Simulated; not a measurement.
# Cl8Nb2, r2SCAN: a self-consistent calculation at fixed positions

Program: an electronic-structure code (development build), plane waves with its own PAW datasets. The cell is strained, with displaced atoms. It was generated, and needn't be a real material.

## Input

Lengths are in Å, energies in eV and positions fractional. Keys for the starting density, mixing and convergence are left out.

```yaml
crystal:
  lattice:
    - [-0.145791, 6.899253, 0.140987]
    - [4.075891, -3.442019, 4.3528]
    - [4.345298, 3.268087, -4.452512]
  atoms:
    - { symbol: Cl, position: [0.666034, 0.164282, 0.877653] }
    - { symbol: Cl, position: [0.330575, 0.780888, 0.142821] }
    - { symbol: Cl, position: [0.262975, 0.723538, 0.695133] }
    - { symbol: Cl, position: [0.222087, 0.245914, 0.289177] }
    - { symbol: Cl, position: [0.756901, 0.278641, 0.285061] }
    - { symbol: Cl, position: [0.782866, 0.771613, 0.700494] }
    - { symbol: Cl, position: [0.198819, 0.249638, 0.811691] }
    - { symbol: Cl, position: [0.769883, 0.777531, 0.164781] }
    - { symbol: Nb, position: [0.180155, 0.977429, 0.007738] }
    - { symbol: Nb, position: [0.7934, 0.001856, 0.997455] }
kpoints:
  mp_grid: { grid: [3, 3, 3], shift: [0.5, 0.0, 0.5] }
magnetization:
  spin_polarized: false
scf:
  occupations: { method: methfessel_paxton, width: 0.0164 }
  lower_state_search: "off"
hamiltonian:
  pseudopotentials: { kind: paw }
  xc: r2scan
basis:
  ecutwfc: 500
```

## Result

- Free energy: -17808.3651 eV per cell, -1780.8365 eV per atom (its zero depends on the PAW datasets)
- Energy extrapolated to zero smearing: -17808.3651 eV per cell
- Valence electrons: 82
- k-points at the start of the run: 14
- Spin: not polarised

Electrons near each atom are the smooth valence density's integral over a sphere (radii in Å: Cl 1.28, Nb 1.40). The spheres may overlap, only waves up to 11 Å⁻¹ are summed, and the values aren't ionic charges.

| Atom | Electrons |
|---|---|
| Cl 1 | 6.41 |
| Cl 2 | 6.25 |
| Cl 3 | 6.18 |
| Cl 4 | 6.21 |
| Cl 5 | 6.23 |
| Cl 6 | 6.28 |
| Cl 7 | 6.26 |
| Cl 8 | 6.57 |
| Nb 9 | 11.25 |
| Nb 10 | 11.92 |

Long-wave Fourier components of the smooth valence density, as the integral over the cell of the density times exp(-iG·r), in electrons:

| h k l | d, Å | Re | Im |
|---|---|---|---|
| 0 0 1 | 6.303 | 28.1 | -0.74 |
| 0 1 0 | 5.954 | 25.1 | 1.88 |
| 1 0 0 | 5.566 | 5.98 | 0.77 |
| 1 -1 0 | 5.435 | 5.43 | 5.04 |
| 1 -1 1 | 5.354 | 1.49 | 2.40 |
| 1 0 1 | 5.228 | 5.68 | 2.67 |
| 0 1 -1 | 4.468 | 25.0 | 0.21 |
| 0 1 1 | 4.201 | 17.1 | 1.45 |
| 1 0 -1 | 3.573 | 1.67 | 1.31 |
| 1 -1 -1 | 3.467 | 3.72 | 0.90 |
| 2 -1 1 | 3.445 | -13.0 | -0.01 |
| 1 -1 2 | 3.405 | 0.07 | -2.64 |
| 1 1 0 | 3.388 | 4.01 | 1.81 |
| 1 -2 1 | 3.341 | -0.29 | -3.47 |

This state isn't known to be the ground state.
